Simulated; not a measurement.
# IrCe2In8, a composed functional: a self-consistent calculation at fixed positions

Program: an electronic-structure code (development build), plane waves with its own PAW datasets. The cell is strained, with displaced atoms. It was generated, and needn't be a real material.

## Input

Lengths are in Å, energies in eV and positions fractional. Keys for the starting density, mixing and convergence are left out.

```yaml
crystal:
  lattice:
    - [4.563217, 0.00669, 0.006219]
    - [0.00669, 4.588013, 0.002779]
    - [0.016236, 0.007255, 11.992761]
  atoms:
    - { symbol: Ir, position: [0.008071, 0.991866, 0.50429] }
    - { symbol: Ce, position: [0.010647, 0.004728, 0.805395] }
    - { symbol: Ce, position: [0.016465, 0.995313, 0.19386] }
    - { symbol: In, position: [0.501918, 0.014671, 0.990601] }
    - { symbol: In, position: [0.98828, 0.483645, 0.996658] }
    - { symbol: In, position: [0.003655, 0.500028, 0.625099] }
    - { symbol: In, position: [0.493218, 0.012137, 0.621794] }
    - { symbol: In, position: [0.004564, 0.483137, 0.376315] }
    - { symbol: In, position: [0.498828, 0.00733, 0.386645] }
    - { symbol: In, position: [0.485775, 0.498522, 0.805774] }
    - { symbol: In, position: [0.502663, 0.50798, 0.192621] }
kpoints:
  mp_grid: { grid: [4, 4, 2], shift: [0.5, 0.0, 0.5] }
magnetization:
  spin_polarized: false
scf:
  occupations: { method: fermi_dirac, width: 0.0608 }
  lower_state_search: "off"
hamiltonian:
  pseudopotentials: { kind: paw }
  xc:
    exchange: { pbe: { weight: 1.0, kappa: 0.592, mu: 0.117 } }
    correlation: { pbe: { weight: 1.0, beta: 0.0818 } }
basis:
  ecutwfc: 420
```

## Result

- Free energy: -68708.7214 eV per cell, -6246.2474 eV per atom (its zero depends on the PAW datasets)
- Energy extrapolated to zero smearing: -68708.6380 eV per cell
- Valence electrons: 145
- k-points at the start of the run: 16
- Spin: not polarised

Electrons near each atom are the smooth valence density's integral over a sphere (radii in Å: Ir 1.40, Ce 1.40, In 1.40). The spheres may overlap, only waves up to 11 Å⁻¹ are summed, and the values aren't ionic charges.

| Atom | Electrons |
|---|---|
| Ir 1 | 16.10 |
| Ce 2 | 9.44 |
| Ce 3 | 9.39 |
| In 4 | 11.50 |
| In 5 | 11.50 |
| In 6 | 11.62 |
| In 7 | 11.65 |
| In 8 | 11.58 |
| In 9 | 11.62 |
| In 10 | 11.54 |
| In 11 | 11.50 |

Long-wave Fourier components of the smooth valence density, as its integral over the cell times exp(-iG·r), in electrons:

| h k l | d, Å | Re | Im |
|---|---|---|---|
| 0 0 1 | 11.993 | -11.2 | 2.07 |
| 0 0 2 | 5.996 | 8.17 | 0.63 |
| 0 1 0 | 4.588 | 8.91 | -3.12 |
| 1 0 0 | 4.563 | 8.79 | -2.89 |
| 0 1 1 | 4.287 | -14.9 | 0.15 |
| 0 1 -1 | 4.283 | -15.9 | -1.79 |
| 1 0 1 | 4.269 | -13.3 | 1.24 |
| 1 0 -1 | 4.261 | -15.1 | 1.79 |
| 0 0 3 | 3.998 | 2.10 | 1.85 |
| 0 1 2 | 3.646 | 18.7 | -1.34 |
| 0 1 -2 | 3.642 | 15.9 | -1.56 |
| 1 0 2 | 3.636 | 14.5 | 0.32 |
| 1 0 -2 | 3.627 | 14.2 | 2.49 |
| 1 1 0 | 3.240 | -11.3 | -1.08 |

This state isn't known to be the ground state.
